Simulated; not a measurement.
# Sb4V2O10, r2SCAN: a self-consistent calculation at fixed positions

Program: an electronic-structure code (development build), plane waves with its own PAW datasets. The cell is strained, with displaced atoms. It was generated, and needn't be a real material.

## Input

Lengths are in Å, energies in eV and positions fractional. Keys for the starting density, mixing and convergence are left out.

```yaml
crystal:
  lattice:
    - [8.82474044, 2.36250696, 0.03873455]
    - [8.83649023, -2.40661155, 0.05588808]
    - [0.45589114, 0.01839636, -5.43228972]
  atoms:
    - { symbol: Sb, position: [0.88216244, 0.4341484, 0.8580934] }
    - { symbol: Sb, position: [0.56728632, 0.1112491, 0.65632159] }
    - { symbol: Sb, position: [0.11760433, 0.55193648, 0.1478418] }
    - { symbol: Sb, position: [0.44187625, 0.87743356, 0.34400229] }
    - { symbol: V, position: [0.37307794, 0.62370988, 0.7463125] }
    - { symbol: V, position: [0.62492423, 0.37086297, 0.24435777] }
    - { symbol: O, position: [0.04612161, 0.94884455, 0.75232706] }
    - { symbol: O, position: [0.95396633, 0.04299991, 0.25718892] }
    - { symbol: O, position: [0.56479108, 0.57864176, 0.98266922] }
    - { symbol: O, position: [0.41580418, 0.42829789, 0.52438261] }
    - { symbol: O, position: [0.42918208, 0.43089779, 0.00274146] }
    - { symbol: O, position: [0.57504254, 0.56753621, 0.48258821] }
    - { symbol: O, position: [0.62654655, 0.78608516, 0.63321611] }
    - { symbol: O, position: [0.19972652, 0.39258694, 0.85087924] }
    - { symbol: O, position: [0.37198153, 0.21580857, 0.36319798] }
    - { symbol: O, position: [0.801653, 0.60754469, 0.14531917] }
kpoints:
  mp_grid: { grid: [4, 4, 4], shift: [0.0, 0.5, 0.0] }
magnetization:
  spin_polarized: false
scf:
  occupations: { method: fermi_dirac, width: 0.0436 }
  lower_state_search: "off"
hamiltonian:
  pseudopotentials: { kind: paw }
  xc: r2scan
basis:
  ecutwfc: 500
```

## Result

- Free energy: -37518.6746 eV per cell, -2344.9172 eV per atom (its zero depends on the PAW datasets)
- Energy extrapolated to zero smearing: -37518.6623 eV per cell
- Valence electrons: 146
- k-points at the start of the run: 32
- Spin: not polarised

Electrons near each atom are the smooth valence density's integral over a sphere (radii in Å: Sb 1.40, V 1.40, O 0.95). The spheres may overlap, only waves up to 11 Å⁻¹ are summed, and the values aren't ionic charges.

| Atom | Electrons |
|---|---|
| Sb 1 | 13.42 |
| Sb 2 | 13.41 |
| Sb 3 | 13.47 |
| Sb 4 | 13.41 |
| V 5 | 14.22 |
| V 6 | 13.91 |
| O 7 | 5.80 |
| O 8 | 5.78 |
| O 9 | 5.84 |
| O 10 | 5.83 |
| O 11 | 5.84 |
| O 12 | 5.82 |
| O 13 | 5.78 |
| O 14 | 5.85 |
| O 15 | 5.82 |
| O 16 | 5.84 |

Long-wave Fourier components of the smooth valence density, as its integral over the cell times exp(-iG·r), in electrons:

| h k l | d, Å | Re | Im |
|---|---|---|---|
| 1 1 0 | 8.803 | 6.37 | 0.53 |
| 0 0 1 | 5.434 | 0.72 | 0.49 |
| 1 1 1 | 4.795 | -1.82 | 0.32 |
| 0 1 0 | 4.610 | -33.6 | -0.15 |
| 1 0 0 | 4.597 | -31.4 | 0.00 |
| 1 1 -1 | 4.471 | 2.35 | -1.87 |
| 2 2 0 | 4.402 | 6.86 | -0.18 |
| 1 2 0 | 3.711 | 12.9 | 0.22 |
| 2 1 0 | 3.691 | 11.0 | 0.02 |
| 2 2 1 | 3.560 | 0.19 | -1.10 |
| 1 0 1 | 3.558 | 26.4 | -0.18 |
| 0 1 1 | 3.539 | -26.8 | -0.91 |
| 0 1 -1 | 3.492 | -23.8 | -0.77 |
| 1 0 -1 | 3.463 | 22.8 | 0.76 |

This state isn't known to be the ground state.
